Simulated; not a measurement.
# I2F2Te2, PBE: a self-consistent calculation at fixed positions

Program: an electronic-structure code (development build), plane waves with its own PAW datasets. The cell is a known structure type with other elements put in, then strained and with its atoms displaced. It was generated, and needn't be a real material.

## Input

Lengths are in Å, energies in eV and positions fractional. Keys for the starting density, mixing and convergence are left out.

```yaml
crystal:
  lattice:
    - [4.116088, 0.005968, 0.000612]
    - [0.005322, 3.688878, -0.003929]
    - [0.001307, -0.009411, 8.848109]
  atoms:
    - { symbol: I, position: [0.034767, 0.549731, 0.120891] }
    - { symbol: I, position: [0.567027, 0.996791, 0.889921] }
    - { symbol: F, position: [0.058484, 0.971202, 0.981975] }
    - { symbol: F, position: [0.567663, 0.526196, 0.98209] }
    - { symbol: Te, position: [0.031121, 0.037642, 0.371265] }
    - { symbol: Te, position: [0.455195, 0.62137, 0.649851] }
kpoints:
  mp_grid: { grid: [5, 5, 2], shift: [0.0, 0.5, 0.0] }
magnetization:
  spin_polarized: false
scf:
  occupations: { method: fermi_dirac, width: 0.0318 }
  lower_state_search: "off"
hamiltonian:
  pseudopotentials: { kind: paw }
  xc: pbe
total_charge: 2
basis:
  ecutwfc: 420
```

## Result

- Free energy: -30612.1432 eV per cell, -5102.0239 eV per atom (its zero depends on the PAW datasets)
- Energy extrapolated to zero smearing: -30612.1383 eV per cell
- Valence electrons: 78
- k-points at the start of the run: 26
- Spin: not polarised

Electrons near each atom are the smooth valence density's integral over a sphere (radii in Å: I 1.40, F 0.96, Te 1.40). The spheres may overlap, only waves up to 11 Å⁻¹ are summed, and the values aren't ionic charges.

| Atom | Electrons |
|---|---|
| I 1 | 15.05 |
| I 2 | 15.25 |
| F 3 | 6.80 |
| F 4 | 6.85 |
| Te 5 | 13.68 |
| Te 6 | 13.82 |

Long-wave Fourier components of the smooth valence density, as its integral over the cell times exp(-iG·r), in electrons:

| h k l | d, Å | Re | Im |
|---|---|---|---|
| 0 0 1 | 8.848 | 18.0 | 1.96 |
| 0 0 2 | 4.424 | 10.5 | 3.00 |
| 1 0 0 | 4.116 | 1.09 | -2.77 |
| 1 0 1 | 3.732 | -4.88 | -25.5 |
| 1 0 -1 | 3.732 | 2.91 | 36.1 |
| 0 1 0 | 3.689 | 3.16 | 10.8 |
| 0 1 -1 | 3.407 | 3.81 | 0.90 |
| 0 1 1 | 3.402 | -7.24 | 3.05 |
| 1 0 2 | 3.014 | -5.64 | 0.67 |
| 1 0 -2 | 3.013 | 8.09 | 2.91 |
| 0 0 3 | 2.949 | 14.4 | 1.43 |
| 0 1 -2 | 2.836 | -7.36 | -33.0 |
| 0 1 2 | 2.830 | 13.1 | 33.3 |
| 1 1 0 | 2.751 | 8.24 | -3.12 |

This state isn't known to be the ground state.
